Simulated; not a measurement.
# Sr2V2O6, r2SCAN: a self-consistent calculation at fixed positions

Program: an electronic-structure code (development build), plane waves with its own PAW datasets. The cell matches entry 1512117 of the Crystallography Open Database, at 1.029 times its volume per atom.

## Input

Lengths are in Å, energies in eV and positions fractional. Keys for the starting density, mixing and convergence are left out.

```yaml
crystal:
  lattice:
    - [3.87738883, 0.0, 3.87738883]
    - [0.0, 3.87738883, 0.0]
    - [3.87738883, 0.0, -3.87738883]
  atoms:
    - { symbol: Sr, position: [0.0, 0.5, 0.5] }
    - { symbol: Sr, position: [0.5, 0.5, 0.0] }
    - { symbol: V, position: [0.0, 0.0, 0.0], spin: 2.0 }
    - { symbol: V, position: [0.5, 0.0, 0.5], spin: 2.0 }
    - { symbol: O, position: [0.25, 0.0, 0.25] }
    - { symbol: O, position: [0.75, 0.0, 0.75] }
    - { symbol: O, position: [0.0, 0.5, 0.0] }
    - { symbol: O, position: [0.5, 0.5, 0.5] }
    - { symbol: O, position: [0.25, 0.0, 0.75] }
    - { symbol: O, position: [0.75, 0.0, 0.25] }
kpoints:
  mp_grid: { grid: [4, 5, 4], shift: [0.5, 0.0, 0.5] }
magnetization:
  spin_polarized: true
scf:
  occupations: { method: fermi_dirac }
hamiltonian:
  pseudopotentials: { kind: paw }
  xc: r2scan
basis:
  ecutwfc: 500
```

## Result

- Free energy: -16370.6516 eV per cell, -1637.0652 eV per atom (its zero depends on the PAW datasets)
- Energy extrapolated to zero smearing: -16370.6094 eV per cell
- Valence electrons: 82
- k-points at the start of the run: 9
- Spin: collinear
- Total spin moment of the cell: about 2.0 μB

Electrons near each atom are the smooth valence density's integral over a sphere (radii in Å: Sr 1.40, V 1.40, O 0.95). The spheres may overlap, only waves up to 11 Å⁻¹ are summed, and the values aren't ionic charges. The spin moments are the program's own, from other spheres that don't overlap.

| Atom | Electrons | Spin moment, μB |
|---|---|---|
| Sr 1 | 8.05 | 0.00 |
| Sr 2 | 8.05 | 0.00 |
| V 3 | 13.28 | 0.83 |
| V 4 | 13.28 | 0.83 |
| O 5 | 5.76 | -0.03 |
| O 6 | 5.76 | -0.03 |
| O 7 | 5.76 | -0.03 |
| O 8 | 5.76 | -0.03 |
| O 9 | 5.76 | -0.03 |
| O 10 | 5.76 | -0.03 |

Long-wave Fourier components of the smooth valence density, as its integral over the cell times exp(-iG·r), in electrons:

| h k l | d, Å | Re | Im |
|---|---|---|---|
| 0 1 0 | 3.877 | 17.3 | 0.00 |
| 1 0 1 | 3.877 | 17.3 | 0.00 |
| 1 0 -1 | 3.877 | 17.3 | 0.00 |
| 0 0 2 | 2.742 | 15.0 | 0.00 |
| 1 1 1 | 2.742 | 15.0 | 0.00 |
| 1 1 -1 | 2.742 | 15.0 | 0.00 |
| 1 -1 1 | 2.742 | 15.0 | 0.00 |
| 1 -1 -1 | 2.742 | 15.0 | 0.00 |
| 2 0 0 | 2.742 | 15.0 | 0.00 |
| 0 1 2 | 2.239 | -14.3 | 0.00 |
| 0 1 -2 | 2.239 | -14.3 | 0.00 |
| 2 1 0 | 2.239 | -14.3 | 0.00 |
| 2 -1 0 | 2.239 | -14.3 | 0.00 |
| 0 2 0 | 1.939 | 32.5 | 0.00 |

This state isn't known to be the ground state.
